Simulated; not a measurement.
# TiNaS2, a composed functional: a self-consistent calculation at fixed positions

Program: an electronic-structure code (development build), plane waves with its own PAW datasets. The cell is strained, with displaced atoms. It was generated, and needn't be a real material.

## Input

Lengths are in Å, energies in eV and positions fractional. Keys for the starting density, mixing and convergence are left out.

```yaml
crystal:
  lattice:
    - [1.767383, 3.056674, -0.001005]
    - [-1.764244, 3.054862, -0.00058]
    - [-1.766131, 1.015869, 6.966701]
  atoms:
    - { symbol: Ti, position: [0.004257, 0.106659, 0.000161], spin: 1.0 }
    - { symbol: Na, position: [0.511012, 0.968736, 0.498538] }
    - { symbol: S, position: [0.198139, 0.529177, 0.810307] }
    - { symbol: S, position: [0.699443, 0.528237, 0.161093] }
kpoints:
  mp_grid: { grid: [6, 6, 3], shift: [0, 0, 0] }
magnetization:
  spin_polarized: true
scf:
  occupations: { method: fermi_dirac }
hamiltonian:
  pseudopotentials: { kind: paw }
  xc:
    exchange: pbe
    correlation: pbe
    exx: { coeff: 0.238, omega: 0.213 }
basis:
  ecutwfc: 420
```

## Result

- Free energy: -5794.5542 eV per cell, -1448.6385 eV per atom (its zero depends on the PAW datasets)
- Energy extrapolated to zero smearing: -5794.5526 eV per cell
- Valence electrons: 33
- k-points at the start of the run: 56
- Spin: collinear
- Total spin moment of the cell: about -1.0 μB

Electrons near each atom are the smooth valence density's integral over a sphere (radii in Å: Ti 1.40, Na 1.40, S 1.32). The spheres may overlap, only waves up to 11 Å⁻¹ are summed, and the values aren't ionic charges. The spin moments are the program's own, from other spheres that don't overlap.

| Atom | Electrons | Spin moment, μB |
|---|---|---|
| Ti 1 | 11.68 | -0.61 |
| Na 2 | 8.21 | -0.01 |
| S 3 | 5.58 | 0.02 |
| S 4 | 5.80 | 0.01 |

Long-wave Fourier components of the smooth valence density, as its integral over the cell times exp(-iG·r), in electrons:

| h k l | d, Å | Re | Im |
|---|---|---|---|
| 0 0 1 | 6.967 | 7.16 | 0.35 |
| 0 0 2 | 3.483 | 11.1 | -0.60 |
| 1 0 0 | 3.027 | 0.74 | 0.28 |
| 0 1 1 | 3.024 | -3.30 | -5.73 |
| 1 1 0 | 3.024 | -1.00 | -5.69 |
| 1 0 -1 | 2.936 | 9.26 | -1.79 |
| 0 1 0 | 2.934 | 6.96 | -2.30 |
| 1 1 1 | 2.933 | 7.51 | -4.90 |
| 1 0 1 | 2.639 | 16.2 | 0.91 |
| 1 1 -1 | 2.638 | 15.1 | -3.33 |
| 0 1 2 | 2.638 | 13.6 | -2.69 |
| 1 0 -2 | 2.469 | -2.77 | -0.06 |
| 0 1 -1 | 2.467 | -2.71 | -4.61 |
| 1 1 2 | 2.466 | -4.04 | -5.84 |

This state isn't known to be the ground state.
